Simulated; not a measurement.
# BaNiY2F5, PBE: a self-consistent calculation at fixed positions

Program: an electronic-structure code (development build), plane waves with its own PAW datasets. The cell is disordered. It was generated, and needn't be a real material.

## Input

Lengths are in Å, energies in eV and positions fractional. Keys for the starting density, mixing and convergence are left out.

```yaml
crystal:
  lattice:
    - [5.475137, 0.314986, 0.088814]
    - [0.211968, 4.365094, -1.825217]
    - [0.425175, 3.686738, 4.248848]
  atoms:
    - { symbol: Ba, position: [0.149969, 0.714008, 0.098344] }
    - { symbol: Ni, position: [0.626351, 0.867523, 0.196295] }
    - { symbol: "Y", position: [0.544441, 0.477284, 0.684144] }
    - { symbol: "Y", position: [0.208319, 0.068326, 0.509262] }
    - { symbol: F, position: [0.774598, 0.151245, 0.492851] }
    - { symbol: F, position: [0.866464, 0.379566, 0.995878] }
    - { symbol: F, position: [0.889383, 0.106453, 0.241181] }
    - { symbol: F, position: [0.599688, 0.35393, 0.288164] }
    - { symbol: F, position: [0.437403, 0.256297, 0.115848] }
kpoints:
  mp_grid: { grid: [4, 4, 4], shift: [0.0, 0.0, 0.0] }
magnetization:
  spin_polarized: false
scf:
  occupations: { method: fermi_dirac }
  lower_state_search: "off"
hamiltonian:
  pseudopotentials: { kind: paw }
  xc: pbe
basis:
  ecutwfc: 420
```

## Result

- Free energy: -23515.0329 eV per cell, -2612.7814 eV per atom (its zero depends on the PAW datasets)
- Energy extrapolated to zero smearing: -23514.9316 eV per cell
- Valence electrons: 85
- k-points at the start of the run: 36
- Spin: not polarised

Electrons near each atom are the smooth valence density's integral over a sphere (radii in Å: Ba 1.40, Ni 1.38, Y 1.40, F 0.96). The spheres may overlap, only waves up to 11 Å⁻¹ are summed, and the values aren't ionic charges.

| Atom | Electrons |
|---|---|
| Ba 1 | 7.56 |
| Ni 2 | 17.63 |
| Y 3 | 8.88 |
| Y 4 | 8.99 |
| F 5 | 6.88 |
| F 6 | 6.77 |
| F 7 | 6.94 |
| F 8 | 6.88 |
| F 9 | 6.85 |

Long-wave Fourier components of the smooth valence density, as its integral over the cell times exp(-iG·r), in electrons:

| h k l | d, Å | Re | Im |
|---|---|---|---|
| 1 0 0 | 5.434 | -14.2 | 16.9 |
| 0 0 1 | 5.326 | 2.95 | -28.3 |
| 0 1 0 | 4.487 | 8.46 | -11.0 |
| 0 1 1 | 4.111 | -5.91 | -7.87 |
| 1 0 1 | 4.013 | 12.7 | 8.50 |
| 1 0 -1 | 3.624 | -12.2 | -4.27 |
| 1 1 0 | 3.558 | 8.15 | -0.20 |
| 1 1 1 | 3.503 | -3.48 | 11.4 |
| 1 -1 0 | 3.370 | -0.14 | 4.04 |
| 1 -1 -1 | 3.092 | -19.0 | -0.98 |
| 0 1 -1 | 3.006 | -7.74 | 19.7 |
| 2 0 0 | 2.717 | -0.49 | -9.79 |
| 0 1 2 | 2.680 | 2.90 | -13.3 |
| 0 0 2 | 2.663 | -6.41 | -16.8 |

This state isn't known to be the ground state.
